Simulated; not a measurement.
# Se2K3NaO8, PBE: a self-consistent calculation at fixed positions

Program: an electronic-structure code (development build), plane waves with its own PAW datasets. The cell is strained, with displaced atoms. It was generated, and needn't be a real material.

## Input

Lengths are in Å, energies in eV and positions fractional. Keys for the starting density, mixing and convergence are left out.

```yaml
crystal:
  lattice:
    - [6.01452, 0.006296, -0.001465]
    - [-3.001808, 5.202624, 0.002031]
    - [-0.001874, 0.001917, 7.704419]
  atoms:
    - { symbol: Se, position: [0.319171, 0.663792, 0.282089] }
    - { symbol: Se, position: [0.67265, 0.32279, 0.724921] }
    - { symbol: K, position: [0.341175, 0.669354, 0.824276] }
    - { symbol: K, position: [0.652207, 0.32948, 0.180823] }
    - { symbol: K, position: [0.997009, 0.989965, 0.494744] }
    - { symbol: Na, position: [0.995937, 0.000406, 0.011153] }
    - { symbol: O, position: [0.335883, 0.654245, 0.475663] }
    - { symbol: O, position: [0.676033, 0.339439, 0.517843] }
    - { symbol: O, position: [0.176061, 0.370853, 0.189816] }
    - { symbol: O, position: [0.617568, 0.814708, 0.192898] }
    - { symbol: O, position: [0.178969, 0.8134, 0.191879] }
    - { symbol: O, position: [0.370555, 0.185364, 0.806269] }
    - { symbol: O, position: [0.811481, 0.629972, 0.792112] }
    - { symbol: O, position: [0.828717, 0.204346, 0.809095] }
kpoints:
  mp_grid: { grid: [4, 4, 3], shift: [0.5, 0.0, 0.5] }
magnetization:
  spin_polarized: false
scf:
  occupations: { method: gaussian, width: 0.016 }
  lower_state_search: "off"
hamiltonian:
  pseudopotentials: { kind: paw }
  xc: pbe
basis:
  ecutwfc: 420
```

## Result

- Free energy: -21576.0884 eV per cell, -1541.1492 eV per atom (its zero depends on the PAW datasets)
- Energy extrapolated to zero smearing: -21576.0884 eV per cell
- Valence electrons: 116
- k-points at the start of the run: 24
- Spin: not polarised

Electrons near each atom are the smooth valence density's integral over a sphere (radii in Å: Se 1.40, K 1.40, Na 1.40, O 0.95). The spheres may overlap, only waves up to 11 Å⁻¹ are summed, and the values aren't ionic charges.

| Atom | Electrons |
|---|---|
| Se 1 | 18.65 |
| Se 2 | 18.54 |
| K 3 | 7.81 |
| K 4 | 7.81 |
| K 5 | 7.79 |
| Na 6 | 8.27 |
| O 7 | 6.00 |
| O 8 | 5.83 |
| O 9 | 5.75 |
| O 10 | 5.73 |
| O 11 | 5.77 |
| O 12 | 5.72 |
| O 13 | 5.75 |
| O 14 | 5.88 |

Long-wave Fourier components of the smooth valence density, as its integral over the cell times exp(-iG·r), in electrons:

| h k l | d, Å | Re | Im |
|---|---|---|---|
| 0 0 1 | 7.704 | 2.55 | -0.89 |
| 1 0 0 | 5.213 | -8.58 | -0.13 |
| 0 1 0 | 5.206 | -10.4 | -0.42 |
| 1 -1 0 | 5.203 | -11.5 | 0.38 |
| 1 0 -1 | 4.318 | 30.0 | 0.33 |
| 1 0 1 | 4.317 | -19.3 | -1.18 |
| 0 1 1 | 4.314 | 30.4 | -1.37 |
| 1 -1 -1 | 4.313 | -16.8 | 1.12 |
| 0 1 -1 | 4.312 | -17.1 | -0.55 |
| 1 -1 1 | 4.311 | 28.4 | -0.12 |
| 0 0 2 | 3.852 | -30.4 | 0.06 |
| 1 0 -2 | 3.098 | 9.57 | 1.19 |
| 1 0 2 | 3.098 | 28.2 | -1.32 |
| 0 1 2 | 3.097 | 11.2 | -0.68 |

This state isn't known to be the ground state.
